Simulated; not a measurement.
# AsLi6, r2SCAN: a self-consistent calculation at fixed positions

Program: an electronic-structure code (development build), plane waves with its own PAW datasets. The cell is a crystal's, with a point defect. It was generated, and needn't be a real material.

## Input

Lengths are in Å, energies in eV and positions fractional. Keys for the starting density, mixing and convergence are left out.

```yaml
crystal:
  lattice:
    - [2.234191, 3.70467, -0.028805]
    - [-2.174569, 3.670247, -0.014725]
    - [-0.025066, -0.044742, 7.817021]
  atoms:
    - { symbol: As, position: [0.351358, 0.294151, 0.23317] }
    - { symbol: Li, position: [0.994217, 0.006468, 0.271784] }
    - { symbol: Li, position: [0.005296, 0.992426, 0.756242] }
    - { symbol: Li, position: [0.291827, 0.34459, 0.575607] }
    - { symbol: Li, position: [0.675833, 0.630274, 0.088522] }
    - { symbol: Li, position: [0.330241, 0.363597, 0.940003] }
    - { symbol: Li, position: [0.687453, 0.672527, 0.40248] }
kpoints:
  mp_grid: { grid: [5, 5, 3], shift: [0.5, 0.0, 0.5] }
magnetization:
  spin_polarized: false
scf:
  occupations: { method: fermi_dirac }
  lower_state_search: "off"
hamiltonian:
  pseudopotentials: { kind: paw }
  xc: r2scan
basis:
  ecutwfc: 500
```

## Result

- Free energy: -6097.5391 eV per cell, -871.0770 eV per atom (its zero depends on the PAW datasets)
- Energy extrapolated to zero smearing: -6097.5053 eV per cell
- Valence electrons: 33
- k-points at the start of the run: 38
- Spin: not polarised

Electrons near each atom are the smooth valence density's integral over a sphere (radii in Å: As 1.40, Li 1.40). The spheres may overlap, only waves up to 11 Å⁻¹ are summed, and the values aren't ionic charges.

| Atom | Electrons |
|---|---|
| As 1 | 14.22 |
| Li 2 | 2.92 |
| Li 3 | 2.45 |
| Li 4 | 2.55 |
| Li 5 | 2.66 |
| Li 6 | 2.76 |
| Li 7 | 2.63 |

Long-wave Fourier components of the smooth valence density, as its integral over the cell times exp(-iG·r), in electrons:

| h k l | d, Å | Re | Im |
|---|---|---|---|
| 0 0 1 | 7.816 | 1.41 | -14.7 |
| 0 0 2 | 3.908 | -11.4 | -1.96 |
| 1 0 0 | 3.810 | -6.08 | -9.38 |
| 0 1 0 | 3.758 | -3.94 | -11.0 |
| 1 1 0 | 3.687 | -6.98 | 9.02 |
| 1 0 -1 | 3.441 | 3.82 | -7.67 |
| 1 0 1 | 3.410 | -6.71 | 5.90 |
| 0 1 -1 | 3.387 | 6.55 | -4.41 |
| 0 1 1 | 3.386 | -8.81 | 1.91 |
| 1 1 -1 | 3.350 | -5.40 | -5.79 |
| 1 1 1 | 3.320 | 5.41 | 7.69 |
| 1 0 -2 | 2.744 | 2.74 | 4.84 |
| 1 0 2 | 2.713 | -1.36 | 8.09 |
| 0 1 -2 | 2.709 | -0.55 | 6.53 |

This state isn't known to be the ground state.
